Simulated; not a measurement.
# ErIr3B2, PBE +U: a self-consistent calculation at fixed positions

Program: an electronic-structure code (development build), plane waves with its own PAW datasets. The cell is a known structure type with other elements put in, then strained and with its atoms displaced. It was generated, and needn't be a real material.

## Input

Lengths are in Å, energies in eV and positions fractional. Keys for the starting density, mixing and convergence are left out.

```yaml
crystal:
  lattice:
    - [2.785329, 4.808295, -4.0e-05]
    - [2.785262, -4.808256, -1.7e-05]
    - [0.019704, 8.0e-06, -3.219791]
  atoms:
    - { symbol: Er, position: [0.04146, 0.02072, 0.02631] }
    - { symbol: Ir, position: [0.545648, 0.503588, 0.520834] }
    - { symbol: Ir, position: [0.461812, 0.987614, 0.51453] }
    - { symbol: Ir, position: [0.017041, 0.477381, 0.48421] }
    - { symbol: B, position: [0.356526, 0.655532, 0.985574] }
    - { symbol: B, position: [0.693085, 0.345841, 0.966704] }
kpoints:
  mp_grid: { grid: [4, 4, 6], shift: [0.5, 0.5, 0.5] }
magnetization:
  spin_polarized: true
scf:
  occupations: { method: fermi_dirac, width: 0.012 }
hamiltonian:
  pseudopotentials: { kind: paw }
  xc: pbe
  hubbard:
    projectors: all-electron-ortho-atomic
    sites: [{ species: Ir, l: d, u_eff: 1.33 }]
basis:
  ecutwfc: 420
```

## Result

- Free energy: -48204.7196 eV per cell, -8034.1199 eV per atom (its zero depends on the PAW datasets)
- Energy extrapolated to zero smearing: -48204.7185 eV per cell
- Valence electrons: 79
- k-points at the start of the run: 48
- Spin: collinear
- Total spin moment of the cell: about 2.8 μB

Electrons near each atom are the smooth valence density's integral over a sphere (radii in Å: Er 1.40, Ir 1.40, B 1.15). The spheres may overlap, only waves up to 11 Å⁻¹ are summed, and the values aren't ionic charges. The spin moments are the program's own, from other spheres that don't overlap.

| Atom | Electrons | Spin moment, μB |
|---|---|---|
| Er 1 | 19.93 | 2.68 |
| Ir 2 | 16.27 | 0.01 |
| Ir 3 | 16.14 | 0.04 |
| Ir 4 | 16.20 | 0.04 |
| B 5 | 2.88 | 0.00 |
| B 6 | 3.04 | 0.00 |

Long-wave Fourier components of the smooth valence density, as its integral over the cell times exp(-iG·r), in electrons:

| h k l | d, Å | Re | Im |
|---|---|---|---|
| 1 0 0 | 4.820 | 2.68 | -5.21 |
| 0 1 0 | 4.820 | 2.03 | -2.93 |
| 1 -1 0 | 4.808 | 2.59 | -4.51 |
| 0 0 1 | 3.220 | -13.9 | -0.68 |
| 1 1 0 | 2.785 | 5.61 | -11.7 |
| 2 -1 0 | 2.778 | 6.70 | 5.72 |
| 1 -2 0 | 2.778 | 6.18 | -2.36 |
| 1 0 1 | 2.684 | 18.9 | -7.76 |
| 0 1 1 | 2.684 | 20.1 | -3.20 |
| 1 -1 1 | 2.675 | 21.3 | -1.17 |
| 1 -1 -1 | 2.675 | 20.3 | 1.18 |
| 1 0 -1 | 2.671 | 20.7 | 2.41 |
| 0 1 -1 | 2.671 | 20.8 | 0.55 |
| 2 0 0 | 2.410 | 30.4 | -8.09 |

This state isn't known to be the ground state. An open f shell has many self-consistent states, and a run often ends in a higher one.
